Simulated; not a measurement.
# CoS4N4H4, r2SCAN: a self-consistent calculation at fixed positions

Program: an electronic-structure code (development build), plane waves with its own PAW datasets. The cell is a known structure type with other elements put in, then strained and with its atoms displaced. It was generated, and needn't be a real material.

## Input

Lengths are in Å, energies in eV and positions fractional. Keys for the starting density, mixing and convergence are left out.

```yaml
crystal:
  lattice:
    - [-4.737348, 4.552749, 4.647219]
    - [4.765808, -4.55899, 4.68192]
    - [4.82124, 4.642882, -4.653459]
  atoms:
    - { symbol: Co, position: [0.999411, 0.005922, 0.995062] }
    - { symbol: S, position: [0.444596, 0.448972, 0.446572] }
    - { symbol: S, position: [0.549106, 0.001982, 0.999322] }
    - { symbol: S, position: [0.994028, 0.996148, 0.556344] }
    - { symbol: S, position: [0.002319, 0.561876, 0.013967] }
    - { symbol: "N", position: [0.758431, 0.765125, 0.772932] }
    - { symbol: "N", position: [0.219253, 0.991008, 0.984649] }
    - { symbol: "N", position: [0.004919, 0.004083, 0.235655] }
    - { symbol: "N", position: [0.000532, 0.236733, 0.99656] }
    - { symbol: H, position: [0.631122, 0.625184, 0.630752] }
    - { symbol: H, position: [0.367912, 0.99611, 0.003213] }
    - { symbol: H, position: [0.005005, 0.996572, 0.379397] }
    - { symbol: H, position: [0.998877, 0.377072, 0.012791] }
kpoints:
  mp_grid: { grid: [3, 3, 3], shift: [0.5, 0.5, 0.0] }
magnetization:
  spin_polarized: false
scf:
  occupations: { method: gaussian, width: 0.0228 }
  lower_state_search: "off"
hamiltonian:
  pseudopotentials: { kind: paw }
  xc: r2scan
basis:
  ecutwfc: 500
```

## Result

- Free energy: -10332.5558 eV per cell, -794.8120 eV per atom (its zero depends on the PAW datasets)
- Energy extrapolated to zero smearing: -10332.5521 eV per cell
- Valence electrons: 65
- k-points at the start of the run: 14
- Spin: not polarised

Electrons near each atom are the smooth valence density's integral over a sphere (radii in Å: Co 1.39, S 1.32, N 1.02, H 0.66). The spheres may overlap, only waves up to 11 Å⁻¹ are summed, and the values aren't ionic charges.

| Atom | Electrons |
|---|---|
| Co 1 | 17.20 |
| S 2 | 4.96 |
| S 3 | 5.00 |
| S 4 | 4.98 |
| S 5 | 4.97 |
| N 6 | 4.53 |
| N 7 | 4.58 |
| N 8 | 4.45 |
| N 9 | 4.59 |
| H 10 | 0.91 |
| H 11 | 0.92 |
| H 12 | 0.84 |
| H 13 | 0.94 |

Long-wave Fourier components of the smooth valence density, as its integral over the cell times exp(-iG·r), in electrons:

| h k l | d, Å | Re | Im |
|---|---|---|---|
| 0 1 0 | 6.706 | 26.7 | -0.02 |
| 0 0 1 | 6.696 | 26.9 | 0.64 |
| 1 0 -1 | 6.665 | 26.9 | -0.04 |
| 1 -1 0 | 6.577 | 26.8 | 0.58 |
| 0 1 -1 | 6.553 | 26.6 | -1.57 |
| 1 0 0 | 6.544 | 26.9 | -0.12 |
| 1 -1 -1 | 4.793 | -1.53 | -0.76 |
| 1 1 -1 | 4.665 | -1.64 | -1.44 |
| 1 -1 1 | 4.597 | -1.21 | 1.19 |
| 0 1 1 | 3.898 | 14.0 | -2.96 |
| 1 0 -2 | 3.884 | 13.9 | -4.19 |
| 1 -2 0 | 3.853 | 13.6 | -3.12 |
| 2 -1 -1 | 3.836 | 14.4 | 4.24 |
| 1 1 0 | 3.833 | 14.4 | -4.48 |

This state isn't known to be the ground state.
